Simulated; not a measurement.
# RbHgF3, HSE06 with spin-orbit coupling: a self-consistent calculation at fixed positions

Program: an electronic-structure code (development build), plane waves with its own PAW datasets. The cell is a known structure type with other elements put in, at an estimated volume. It was generated, and needn't be a real material.

## Input

Lengths are in Å, energies in eV and positions fractional. Keys for the starting density, mixing and convergence are left out.

```yaml
crystal:
  lattice:
    - [4.493087, 0.0, 0.0]
    - [0.0, 4.493087, 0.0]
    - [0.0, 0.0, 4.493087]
  atoms:
    - { symbol: Rb, position: [0.0, 0.0, 0.0] }
    - { symbol: Hg, position: [0.5, 0.5, 0.5] }
    - { symbol: F, position: [0.0, 0.5, 0.5] }
    - { symbol: F, position: [0.5, 0.0, 0.5] }
    - { symbol: F, position: [0.5, 0.5, 0.0] }
kpoints:
  mp_grid: { grid: [2, 2, 2], shift: [0, 0, 0] }
magnetization:
  noncollinear: true
  spin_orbit: true
scf:
  occupations: { method: gaussian, width: 0.0851 }
hamiltonian:
  pseudopotentials: { kind: paw_fr }
  xc: hse06
basis:
  ecutwfc: 420
```

## Result

The hybrid ran on the mesh above. Its free energy and density were then corrected to a 4×4×4 mesh, by adding the change that a PBE run showed between the two meshes.

- Free energy: -19526.8382 eV per cell, -3905.3676 eV per atom (its zero depends on the PAW datasets)
- Valence electrons: 50
- k-points at the start of the run: 4
- Spin: spinor wavefunctions, with every site's spin moment under 0.01 μB

Electrons near each atom are the smooth valence density's integral over a sphere (radii in Å: Rb 1.40, Hg 1.40, F 0.96). The spheres may overlap, only waves up to 11 Å⁻¹ are summed, and the values aren't ionic charges.

| Atom | Electrons |
|---|---|
| Rb 1 | 7.44 |
| Hg 2 | 18.45 |
| F 3 | 6.72 |
| F 4 | 6.72 |
| F 5 | 6.72 |

Long-wave Fourier components of the smooth valence density, as its integral over the cell times exp(-iG·r), in electrons:

| h k l | d, Å | Re | Im |
|---|---|---|---|
| 0 0 1 | 4.493 | -16.1 | 0.00 |
| 0 1 0 | 4.493 | -16.1 | 0.00 |
| 1 0 0 | 4.493 | -16.1 | 0.00 |
| 0 1 1 | 3.177 | 11.8 | 0.00 |
| 0 1 -1 | 3.177 | 11.8 | 0.00 |
| 1 0 1 | 3.177 | 11.8 | 0.00 |
| 1 0 -1 | 3.177 | 11.8 | 0.00 |
| 1 1 0 | 3.177 | 11.8 | 0.00 |
| 1 -1 0 | 3.177 | 11.8 | 0.00 |
| 1 1 1 | 2.594 | 7.56 | 0.00 |
| 1 1 -1 | 2.594 | 7.56 | 0.00 |
| 1 -1 1 | 2.594 | 7.56 | 0.00 |
| 1 -1 -1 | 2.594 | 7.56 | 0.00 |
| 0 0 2 | 2.247 | 25.4 | 0.00 |

This state isn't known to be the ground state.
